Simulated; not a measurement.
# ErBSe3, r2SCAN: a self-consistent calculation at fixed positions

Program: an electronic-structure code (development build), plane waves with its own PAW datasets. The cell is a known structure type with other elements put in, at an estimated volume. It was generated, and needn't be a real material.

## Input

Lengths are in Å, energies in eV and positions fractional. Keys for the starting density, mixing and convergence are left out.

```yaml
crystal:
  lattice:
    - [4.743624, 0.0, 0.0]
    - [0.0, 4.743624, 0.0]
    - [0.0, 0.0, 4.743624]
  atoms:
    - { symbol: Er, position: [0.0, 0.0, 0.0] }
    - { symbol: B, position: [0.5, 0.5, 0.5] }
    - { symbol: Se, position: [0.0, 0.5, 0.5] }
    - { symbol: Se, position: [0.5, 0.0, 0.5] }
    - { symbol: Se, position: [0.5, 0.5, 0.0] }
kpoints:
  mp_grid: { grid: [4, 4, 4], shift: [0.5, 0.5, 0.5] }
magnetization:
  spin_polarized: false
scf:
  occupations: { method: fermi_dirac, width: 0.0788 }
  lower_state_search: "off"
hamiltonian:
  pseudopotentials: { kind: paw }
  xc: r2scan
basis:
  ecutwfc: 500
```

## Result

- Free energy: -28688.9597 eV per cell, -5737.7919 eV per atom (its zero depends on the PAW datasets)
- Energy extrapolated to zero smearing: -28688.8122 eV per cell
- Valence electrons: 73
- k-points at the start of the run: 4
- Spin: not polarised

Electrons near each atom are the smooth valence density's integral over a sphere (radii in Å: Er 1.40, B 1.15, Se 1.40). The spheres may overlap, only waves up to 11 Å⁻¹ are summed, and the values aren't ionic charges.

| Atom | Electrons |
|---|---|
| Er 1 | 19.78 |
| B 2 | 2.38 |
| Se 3 | 15.01 |
| Se 4 | 15.01 |
| Se 5 | 15.01 |

Long-wave Fourier components of the smooth valence density, as its integral over the cell times exp(-iG·r), in electrons:

| h k l | d, Å | Re | Im |
|---|---|---|---|
| 0 0 1 | 4.744 | 2.42 | 0.00 |
| 0 1 0 | 4.744 | 2.42 | 0.00 |
| 1 0 0 | 4.744 | 2.42 | 0.00 |
| 0 1 1 | 3.354 | 5.19 | 0.00 |
| 0 1 -1 | 3.354 | 5.19 | 0.00 |
| 1 0 1 | 3.354 | 5.19 | 0.00 |
| 1 0 -1 | 3.354 | 5.19 | 0.00 |
| 1 1 0 | 3.354 | 5.19 | 0.00 |
| 1 -1 0 | 3.354 | 5.19 | 0.00 |
| 1 1 1 | 2.739 | 43.3 | 0.00 |
| 1 1 -1 | 2.739 | 43.3 | 0.00 |
| 1 -1 1 | 2.739 | 43.3 | 0.00 |
| 1 -1 -1 | 2.739 | 43.3 | 0.00 |
| 0 0 2 | 2.372 | 40.3 | 0.00 |

A later search on this cell and these settings reached a state 5.8 meV per atom lower, so the state above isn't the ground state.
